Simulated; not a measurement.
# SrCd2Sb2, a composed functional: a self-consistent calculation at fixed positions

Program: an electronic-structure code (development build), plane waves with its own PAW datasets. The cell is disordered. It was generated, and needn't be a real material.

## Input

Lengths are in Å, energies in eV and positions fractional. Keys for the starting density, mixing and convergence are left out.

```yaml
crystal:
  lattice:
    - [5.611473, -0.054373, 0.808951]
    - [0.390802, 5.236874, 0.705008]
    - [0.569043, 0.352051, 5.524263]
  atoms:
    - { symbol: Sr, position: [0.625545, 0.1955, 0.836975] }
    - { symbol: Cd, position: [0.121949, 0.56336, 0.716307] }
    - { symbol: Cd, position: [0.759627, 0.729596, 0.359006] }
    - { symbol: Sb, position: [0.207203, 0.115857, 0.429994] }
    - { symbol: Sb, position: [0.325818, 0.656698, 0.14798] }
kpoints:
  mp_grid: { grid: [4, 4, 4], shift: [0.5, 0.5, 0.0] }
magnetization:
  spin_polarized: false
scf:
  occupations: { method: fermi_dirac }
  lower_state_search: "off"
hamiltonian:
  pseudopotentials: { kind: paw }
  xc: { exchange: r2scan, correlation: pbe }
basis:
  ecutwfc: 500
```

## Result

- Free energy: -33088.3662 eV per cell, -6617.6732 eV per atom (its zero depends on the PAW datasets)
- Energy extrapolated to zero smearing: -33088.3337 eV per cell
- Valence electrons: 80
- k-points at the start of the run: 32
- Spin: not polarised

Electrons near each atom are the smooth valence density's integral over a sphere (radii in Å: Sr 1.40, Cd 1.40, Sb 1.40). The spheres may overlap, only waves up to 11 Å⁻¹ are summed, and the values aren't ionic charges.

| Atom | Electrons |
|---|---|
| Sr 1 | 7.98 |
| Cd 2 | 18.70 |
| Cd 3 | 18.64 |
| Sb 4 | 13.03 |
| Sb 5 | 13.08 |

Long-wave Fourier components of the smooth valence density, as its integral over the cell times exp(-iG·r), in electrons:

| h k l | d, Å | Re | Im |
|---|---|---|---|
| 1 0 0 | 5.497 | 6.02 | -12.6 |
| 0 0 1 | 5.302 | -14.6 | -5.39 |
| 0 1 0 | 5.186 | -13.3 | 19.0 |
| 1 0 1 | 4.352 | -4.34 | 7.97 |
| 0 1 1 | 4.115 | 9.67 | -11.8 |
| 1 1 0 | 3.841 | -13.3 | 9.93 |
| 1 -1 0 | 3.708 | -0.65 | 3.60 |
| 1 1 1 | 3.681 | 0.62 | 11.0 |
| 1 0 -1 | 3.440 | -16.8 | -10.9 |
| 0 1 -1 | 3.401 | -18.6 | 6.94 |
| 1 -1 1 | 3.069 | -18.3 | -17.5 |
| 1 -1 -1 | 3.009 | -16.3 | 34.3 |
| 2 0 0 | 2.749 | -23.7 | -12.7 |
| 1 1 -1 | 2.743 | 35.6 | 5.81 |

This state isn't known to be the ground state.
